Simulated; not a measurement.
# Sc4Pt6Ge4, PBE: a self-consistent calculation at fixed positions

Program: an electronic-structure code (development build), plane waves with its own PAW datasets. The cell is a known structure type with other elements put in, at an estimated volume. It was generated, and needn't be a real material.

## Input

Lengths are in Å, energies in eV and positions fractional. Keys for the starting density, mixing and convergence are left out.

```yaml
crystal:
  lattice:
    - [6.434452, 0.0, 0.0]
    - [0.0, 8.797407, 0.0]
    - [0.0, 0.0, 4.086802]
  atoms:
    - { symbol: Sc, position: [0.391, 0.16984, 0.0] }
    - { symbol: Sc, position: [0.609, 0.83016, 0.0] }
    - { symbol: Sc, position: [0.891, 0.33016, 0.0] }
    - { symbol: Sc, position: [0.109, 0.66984, 0.0] }
    - { symbol: Pt, position: [0.19141, 0.41333, 0.5] }
    - { symbol: Pt, position: [0.80859, 0.58667, 0.5] }
    - { symbol: Pt, position: [0.69141, 0.08667, 0.5] }
    - { symbol: Pt, position: [0.30859, 0.91333, 0.5] }
    - { symbol: Pt, position: [0.0, 0.0, 0.0] }
    - { symbol: Pt, position: [0.5, 0.5, 0.0] }
    - { symbol: Ge, position: [0.0753, 0.1501, 0.5] }
    - { symbol: Ge, position: [0.9247, 0.8499, 0.5] }
    - { symbol: Ge, position: [0.5753, 0.3499, 0.5] }
    - { symbol: Ge, position: [0.4247, 0.6501, 0.5] }
kpoints:
  mp_grid: { grid: [3, 2, 5], shift: [0.0, 0.0, 0.5] }
magnetization:
  spin_polarized: false
scf:
  occupations: { method: fermi_dirac }
  lower_state_search: "off"
hamiltonian:
  pseudopotentials: { kind: paw }
  xc: pbe
basis:
  ecutwfc: 420
```

## Result

- Free energy: -100875.1150 eV per cell, -7205.3654 eV per atom (its zero depends on the PAW datasets)
- Energy extrapolated to zero smearing: -100875.0547 eV per cell
- Valence electrons: 208
- k-points at the start of the run: 12
- Spin: not polarised

Electrons near each atom are the smooth valence density's integral over a sphere (radii in Å: Sc 1.40, Pt 1.40, Ge 1.40). The spheres may overlap, only waves up to 11 Å⁻¹ are summed, and the values aren't ionic charges.

| Atom | Electrons |
|---|---|
| Sc 1 | 9.54 |
| Sc 2 | 9.54 |
| Sc 3 | 9.54 |
| Sc 4 | 9.54 |
| Pt 5 | 17.16 |
| Pt 6 | 17.16 |
| Pt 7 | 17.16 |
| Pt 8 | 17.16 |
| Pt 9 | 17.26 |
| Pt 10 | 17.26 |
| Ge 11 | 13.60 |
| Ge 12 | 13.60 |
| Ge 13 | 13.60 |
| Ge 14 | 13.60 |

Long-wave Fourier components of the smooth valence density, as its integral over the cell times exp(-iG·r), in electrons:

| h k l | d, Å | Re | Im |
|---|---|---|---|
| 1 1 0 | 5.194 | 23.5 | 0.00 |
| 1 -1 0 | 5.194 | 23.5 | 0.00 |
| 0 2 0 | 4.399 | 22.5 | 0.00 |
| 0 0 1 | 4.087 | -40.5 | 0.00 |
| 1 2 0 | 3.631 | 7.79 | 0.00 |
| 1 -2 0 | 3.631 | -7.79 | 0.00 |
| 2 0 0 | 3.217 | 17.7 | 0.00 |
| 1 1 1 | 3.212 | 6.45 | 0.00 |
| 1 1 -1 | 3.212 | 6.45 | 0.00 |
| 1 -1 1 | 3.212 | 6.45 | 0.00 |
| 1 -1 -1 | 3.212 | 6.45 | 0.00 |
| 2 1 0 | 3.022 | -19.1 | 0.00 |
| 2 -1 0 | 3.022 | 19.1 | 0.00 |
| 0 2 1 | 2.994 | 0.31 | 0.00 |

This state isn't known to be the ground state.
